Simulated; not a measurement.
# AuTb2Si4Al6, PBE: a self-consistent calculation at fixed positions

Program: an electronic-structure code (development build), plane waves with its own PAW datasets. The cell is a crystal's, with a point defect. It was generated, and needn't be a real material.

## Input

Lengths are in Å, energies in eV and positions fractional. Keys for the starting density, mixing and convergence are left out.

```yaml
crystal:
  lattice:
    - [2.1411, 3.633355, 0.000338]
    - [-2.037611, 3.573605, -0.041365]
    - [0.133145, -2.497537, 16.359571]
  atoms:
    - { symbol: Au, position: [0.998106, 0.006212, 0.001187] }
    - { symbol: Tb, position: [0.428186, 0.450421, 0.301119] }
    - { symbol: Tb, position: [0.556309, 0.577986, 0.694199] }
    - { symbol: Si, position: [0.137193, 0.126838, 0.407589] }
    - { symbol: Si, position: [0.878835, 0.840525, 0.594496] }
    - { symbol: Al, position: [0.693951, 0.659548, 0.043997] }
    - { symbol: Al, position: [0.320808, 0.329167, 0.949225] }
    - { symbol: Al, position: [0.822985, 0.82699, 0.441843] }
    - { symbol: Al, position: [0.159261, 0.204221, 0.559972] }
    - { symbol: Si, position: [0.745377, 0.736097, 0.202736] }
    - { symbol: Al, position: [0.258932, 0.269606, 0.801216] }
    - { symbol: Al, position: [0.051345, 0.041158, 0.158257] }
    - { symbol: Si, position: [0.953916, 0.934351, 0.844688] }
kpoints:
  mp_grid: { grid: [5, 5, 2], shift: [0.0, 0.5, 0.5] }
magnetization:
  spin_polarized: false
scf:
  occupations: { method: fermi_dirac }
  lower_state_search: "off"
hamiltonian:
  pseudopotentials: { kind: paw }
  xc: pbe
basis:
  ecutwfc: 420
```

## Result

- Free energy: -38798.1710 eV per cell, -2984.4747 eV per atom (its zero depends on the PAW datasets)
- Energy extrapolated to zero smearing: -38797.3104 eV per cell
- Valence electrons: 91
- k-points at the start of the run: 25
- Spin: not polarised

Electrons near each atom are the smooth valence density's integral over a sphere (radii in Å: Au 1.40, Tb 1.40, Si 1.40, Al 1.40). The spheres may overlap, only waves up to 11 Å⁻¹ are summed, and the values aren't ionic charges.

| Atom | Electrons |
|---|---|
| Au 1 | 18.35 |
| Tb 2 | 16.95 |
| Tb 3 | 16.96 |
| Si 4 | 3.58 |
| Si 5 | 3.62 |
| Al 6 | 2.42 |
| Al 7 | 2.38 |
| Al 8 | 2.26 |
| Al 9 | 2.30 |
| Si 10 | 3.53 |
| Al 11 | 2.43 |
| Al 12 | 2.20 |
| Si 13 | 3.35 |

Long-wave Fourier components of the smooth valence density, as its integral over the cell times exp(-iG·r), in electrons:

| h k l | d, Å | Re | Im |
|---|---|---|---|
| 0 0 1 | 16.343 | 5.84 | -0.31 |
| 0 0 2 | 8.171 | -6.53 | -0.51 |
| 0 0 3 | 5.447 | 36.7 | 1.93 |
| 0 0 4 | 4.086 | 17.9 | 0.28 |
| 1 0 0 | 3.653 | -5.82 | -0.19 |
| 1 0 -1 | 3.613 | 27.3 | 0.63 |
| 1 1 -1 | 3.596 | -6.34 | 0.47 |
| 1 1 0 | 3.558 | 28.1 | -0.54 |
| 0 1 0 | 3.554 | -6.79 | 2.87 |
| 0 1 -1 | 3.544 | 27.3 | -2.31 |
| 1 0 1 | 3.518 | 11.0 | 0.98 |
| 1 1 -2 | 3.467 | 10.4 | -1.17 |
| 1 0 -2 | 3.415 | 22.5 | -0.38 |
| 0 1 1 | 3.405 | 10.6 | 0.08 |

This state isn't known to be the ground state.
